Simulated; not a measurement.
# P2Ni2Y, PBE: a self-consistent calculation at fixed positions

Program: an electronic-structure code (development build), plane waves with its own PAW datasets. The cell matches entry 1538586 of the Crystallography Open Database, at 0.997 times its volume per atom.

## Input

Lengths are in Å, energies in eV and positions fractional. Keys for the starting density, mixing and convergence are left out.

```yaml
crystal:
  lattice:
    - [0.0, 3.855683, 0.0]
    - [3.855683, 0.0, 0.0]
    - [1.927841, 1.927841, -4.661989]
  atoms:
    - { symbol: P, position: [0.375, 0.375, 0.25] }
    - { symbol: P, position: [0.625, 0.625, 0.75] }
    - { symbol: Ni, position: [0.75, 0.25, 0.5] }
    - { symbol: Ni, position: [0.25, 0.75, 0.5] }
    - { symbol: "Y", position: [0.0, 0.0, 0.0] }
kpoints:
  mp_grid: { grid: [5, 5, 4], shift: [0.5, 0.5, 0.0] }
magnetization:
  spin_polarized: false
scf:
  occupations: { method: fermi_dirac }
  lower_state_search: "off"
hamiltonian:
  pseudopotentials: { kind: paw }
  xc: pbe
basis:
  ecutwfc: 420
```

## Result

- Free energy: -17044.6332 eV per cell, -3408.9266 eV per atom (its zero depends on the PAW datasets)
- Energy extrapolated to zero smearing: -17044.6087 eV per cell
- Valence electrons: 57
- k-points at the start of the run: 33
- Spin: not polarised

Electrons near each atom are the smooth valence density's integral over a sphere (radii in Å: P 1.39, Ni 1.38, Y 1.40). The spheres may overlap, only waves up to 11 Å⁻¹ are summed, and the values aren't ionic charges.

| Atom | Electrons |
|---|---|
| P 1 | 5.10 |
| P 2 | 5.10 |
| Ni 3 | 18.28 |
| Ni 4 | 18.28 |
| Y 5 | 9.04 |

Long-wave Fourier components of the smooth valence density, as its integral over the cell times exp(-iG·r), in electrons:

| h k l | d, Å | Re | Im |
|---|---|---|---|
| 0 0 1 | 4.662 | -24.0 | 0.00 |
| 0 1 0 | 3.563 | 2.89 | 0.00 |
| 0 1 1 | 3.563 | 2.88 | 0.00 |
| 1 0 0 | 3.563 | 2.89 | 0.00 |
| 1 0 1 | 3.563 | 2.88 | 0.00 |
| 1 1 1 | 2.726 | -18.6 | 0.00 |
| 1 -1 0 | 2.726 | -18.6 | 0.00 |
| 0 1 2 | 2.420 | 5.29 | 0.00 |
| 1 0 2 | 2.420 | 5.29 | 0.00 |
| 0 1 -1 | 2.420 | 5.29 | 0.00 |
| 1 0 -1 | 2.420 | 5.29 | 0.00 |
| 1 1 0 | 2.353 | 27.5 | 0.00 |
| 1 -1 1 | 2.353 | 27.5 | 0.00 |
| 1 -1 -1 | 2.353 | 27.5 | 0.00 |

This state isn't known to be the ground state.
